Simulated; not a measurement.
# K2O7P2, PBEsol: a self-consistent calculation at fixed positions

Program: an electronic-structure code (development build), plane waves with its own PAW datasets. The cell is a known structure type with other elements put in, at an estimated volume, with no exact symmetry. It was generated, and needn't be a real material.

## Input

Lengths are in Å, energies in eV and positions fractional. Keys for the starting density, mixing and convergence are left out.

```yaml
crystal:
  lattice:
    - [6.31377, 0.0, 0.0]
    - [-1.435539, 5.840082, 0.0]
    - [-0.744102, -0.985667, 4.985475]
  atoms:
    - { symbol: K, position: [0.7001, 0.396, 0.4542] }
    - { symbol: O, position: [0.084, 0.45, 0.696] }
    - { symbol: O, position: [0.925, 0.703, 0.251] }
    - { symbol: O, position: [0.368, 0.449, 0.185] }
    - { symbol: O, position: [0.629, 0.694, 0.757] }
    - { symbol: O, position: [0.624, 0.004, 0.247] }
    - { symbol: O, position: [0.036, 0.028, 0.956] }
    - { symbol: P, position: [0.7847, 0.8632, 0.061] }
    - { symbol: K, position: [0.2998, 0.7553, 0.4886] }
    - { symbol: O, position: [0.344, 0.127, 0.703] }
    - { symbol: P, position: [0.206, 0.2874, 0.8798] }
kpoints:
  mp_grid: { grid: [3, 3, 4], shift: [0.5, 0.0, 0.5] }
magnetization:
  spin_polarized: false
scf:
  occupations: { method: fermi_dirac, width: 0.0375 }
  lower_state_search: "off"
hamiltonian:
  pseudopotentials: { kind: paw }
  xc: pbesol
basis:
  ecutwfc: 420
```

## Result

- Free energy: -8434.1592 eV per cell, -766.7417 eV per atom (its zero depends on the PAW datasets)
- Energy extrapolated to zero smearing: -8434.1042 eV per cell
- Valence electrons: 70
- k-points at the start of the run: 18
- Spin: not polarised

Electrons near each atom are the smooth valence density's integral over a sphere (radii in Å: K 1.40, O 0.95, P 1.39). The spheres may overlap, only waves up to 11 Å⁻¹ are summed, and the values aren't ionic charges.

| Atom | Electrons |
|---|---|
| K 1 | 8.01 |
| O 2 | 5.58 |
| O 3 | 5.52 |
| O 4 | 5.54 |
| O 5 | 5.55 |
| O 6 | 5.51 |
| O 7 | 5.61 |
| P 8 | 5.91 |
| K 9 | 8.03 |
| O 10 | 5.57 |
| P 11 | 6.45 |

Long-wave Fourier components of the smooth valence density, as its integral over the cell times exp(-iG·r), in electrons:

| h k l | d, Å | Re | Im |
|---|---|---|---|
| 1 0 0 | 6.021 | -2.42 | -2.33 |
| 0 1 0 | 5.729 | -3.42 | 4.21 |
| 0 0 1 | 4.986 | -4.39 | -0.15 |
| 1 -1 0 | 4.845 | 5.85 | -0.14 |
| 1 0 -1 | 4.255 | -2.20 | -2.11 |
| 0 1 -1 | 4.184 | 3.76 | -2.00 |
| 1 1 0 | 3.688 | -5.13 | 1.66 |
| 1 0 1 | 3.527 | 15.0 | 2.63 |
| 1 -1 1 | 3.496 | 15.6 | 10.1 |
| 1 -1 -1 | 3.454 | 18.9 | 2.23 |
| 0 1 1 | 3.445 | 12.9 | -2.27 |
| 1 1 -1 | 3.379 | -19.4 | 13.5 |
| 2 -1 0 | 3.017 | 5.59 | -1.28 |
| 2 0 0 | 3.011 | -4.46 | -2.74 |

This state isn't known to be the ground state.
